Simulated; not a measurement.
# O4I2BiBa2, PBE: a self-consistent calculation at fixed positions

Program: an electronic-structure code (development build), plane waves with its own PAW datasets. The cell is a crystal's, with a point defect. It was generated, and needn't be a real material.

## Input

Lengths are in Å, energies in eV and positions fractional. Keys for the starting density, mixing and convergence are left out.

```yaml
crystal:
  lattice:
    - [6.01146, -0.01827, -0.02654]
    - [3.026906, -7.11825, -0.036229]
    - [0.02554, -0.019062, -5.924689]
  atoms:
    - { symbol: O, position: [0.250192, 0.001497, 0.997159] }
    - { symbol: O, position: [0.798793, 0.996099, 0.509058] }
    - { symbol: O, position: [0.769432, 0.007165, 0.997435] }
    - { symbol: O, position: [0.244867, 0.007897, 0.501623] }
    - { symbol: I, position: [0.784603, 0.511036, 0.729664] }
    - { symbol: I, position: [0.275137, 0.498178, 0.203216] }
    - { symbol: Bi, position: [0.934672, 0.134741, 0.272962] }
    - { symbol: Ba, position: [0.385764, 0.217697, 0.754208] }
    - { symbol: Ba, position: [0.611517, 0.794159, 0.240064] }
kpoints:
  mp_grid: { grid: [3, 3, 3], shift: [0.0, 0.0, 0.5] }
magnetization:
  spin_polarized: false
scf:
  occupations: { method: fermi_dirac }
  lower_state_search: "off"
hamiltonian:
  pseudopotentials: { kind: paw }
  xc: pbe
basis:
  ecutwfc: 420
```

## Result

- Free energy: -41591.8577 eV per cell, -4621.3175 eV per atom (its zero depends on the PAW datasets)
- Energy extrapolated to zero smearing: -41591.6433 eV per cell
- Valence electrons: 93
- k-points at the start of the run: 14
- Spin: not polarised

Electrons near each atom are the smooth valence density's integral over a sphere (radii in Å: O 0.95, I 1.40, Bi 1.40, Ba 1.40). The spheres may overlap, only waves up to 11 Å⁻¹ are summed, and the values aren't ionic charges.

| Atom | Electrons |
|---|---|
| O 1 | 5.42 |
| O 2 | 5.47 |
| O 3 | 5.41 |
| O 4 | 5.47 |
| I 5 | 15.09 |
| I 6 | 15.10 |
| Bi 7 | 12.71 |
| Ba 8 | 7.39 |
| Ba 9 | 7.38 |

Long-wave Fourier components of the smooth valence density, as its integral over the cell times exp(-iG·r), in electrons:

| h k l | d, Å | Re | Im |
|---|---|---|---|
| 0 1 0 | 7.109 | 4.97 | -9.33 |
| 0 0 1 | 5.924 | 1.29 | -10.8 |
| 1 1 0 | 5.549 | -0.06 | -4.50 |
| 1 0 0 | 5.525 | 3.83 | 4.09 |
| 0 1 1 | 4.566 | -0.60 | -6.31 |
| 0 1 -1 | 4.537 | -5.44 | 8.30 |
| 1 1 1 | 4.071 | 12.0 | -8.14 |
| 1 0 1 | 4.052 | -17.0 | -9.67 |
| 1 0 -1 | 4.029 | 9.63 | -1.14 |
| 1 1 -1 | 4.029 | -14.4 | 19.6 |
| 1 2 0 | 3.733 | 10.7 | -10.2 |
| 1 -1 0 | 3.711 | 9.91 | 8.80 |
| 0 2 0 | 3.554 | 33.3 | -10.5 |
| 1 2 1 | 3.173 | -36.2 | 0.06 |

This state isn't known to be the ground state.
